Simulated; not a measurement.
# Br4La2, HSE06: a self-consistent calculation at fixed positions

Program: an electronic-structure code (development build), plane waves with its own PAW datasets. The cell is a known structure type with other elements put in, at an estimated volume. It was generated, and needn't be a real material.

## Input

Lengths are in Å, energies in eV and positions fractional. Keys for the starting density, mixing and convergence are left out.

```yaml
crystal:
  lattice:
    - [6.713712, 0.0, 0.0]
    - [0.0, 7.006366, 0.0]
    - [0.0, 0.0, 4.427542]
  atoms:
    - { symbol: Br, position: [0.275, 0.325, 0.0] }
    - { symbol: Br, position: [0.725, 0.675, 0.0] }
    - { symbol: Br, position: [0.775, 0.175, 0.5] }
    - { symbol: Br, position: [0.225, 0.825, 0.5] }
    - { symbol: La, position: [0.0, 0.0, 0.0] }
    - { symbol: La, position: [0.5, 0.5, 0.5] }
kpoints:
  mp_grid: { grid: [2, 2, 2], shift: [0, 0, 0] }
magnetization:
  spin_polarized: false
scf:
  occupations: { method: cold, width: 0.0143 }
hamiltonian:
  pseudopotentials: { kind: paw }
  xc: hse06
basis:
  ecutwfc: 420
```

## Result

The hybrid ran on the mesh above. Its free energy and density were then corrected to a 3×3×4 mesh, by adding the change that a PBE run showed between the two meshes.

- Free energy: -23659.3599 eV per cell, -3943.2267 eV per atom (its zero depends on the PAW datasets)
- Valence electrons: 50
- k-points at the start of the run: 8
- Spin: not polarised

Electrons near each atom are the smooth valence density's integral over a sphere (radii in Å: Br 1.40, La 1.40). The spheres may overlap, only waves up to 11 Å⁻¹ are summed, and the values aren't ionic charges.

| Atom | Electrons |
|---|---|
| Br 1 | 6.21 |
| Br 2 | 6.21 |
| Br 3 | 6.21 |
| Br 4 | 6.21 |
| La 5 | 8.22 |
| La 6 | 8.22 |

Long-wave Fourier components of the smooth valence density, as its integral over the cell times exp(-iG·r), in electrons:

| h k l | d, Å | Re | Im |
|---|---|---|---|
| 1 1 0 | 4.848 | 15.4 | 0.00 |
| 1 -1 0 | 4.848 | 15.4 | 0.00 |
| 0 1 1 | 3.743 | 3.68 | 0.00 |
| 0 1 -1 | 3.743 | 3.68 | 0.00 |
| 1 0 1 | 3.696 | 8.27 | 0.00 |
| 1 0 -1 | 3.696 | 8.27 | 0.00 |
| 0 2 0 | 3.503 | 1.43 | 0.00 |
| 2 0 0 | 3.357 | -3.70 | 0.00 |
| 1 1 1 | 3.269 | -11.6 | 0.00 |
| 1 1 -1 | 3.269 | -11.6 | 0.00 |
| 1 -1 1 | 3.269 | 11.6 | 0.00 |
| 1 -1 -1 | 3.269 | 11.6 | 0.00 |
| 1 2 0 | 3.106 | 10.1 | 0.00 |
| 1 -2 0 | 3.106 | -10.1 | 0.00 |

This state isn't known to be the ground state.
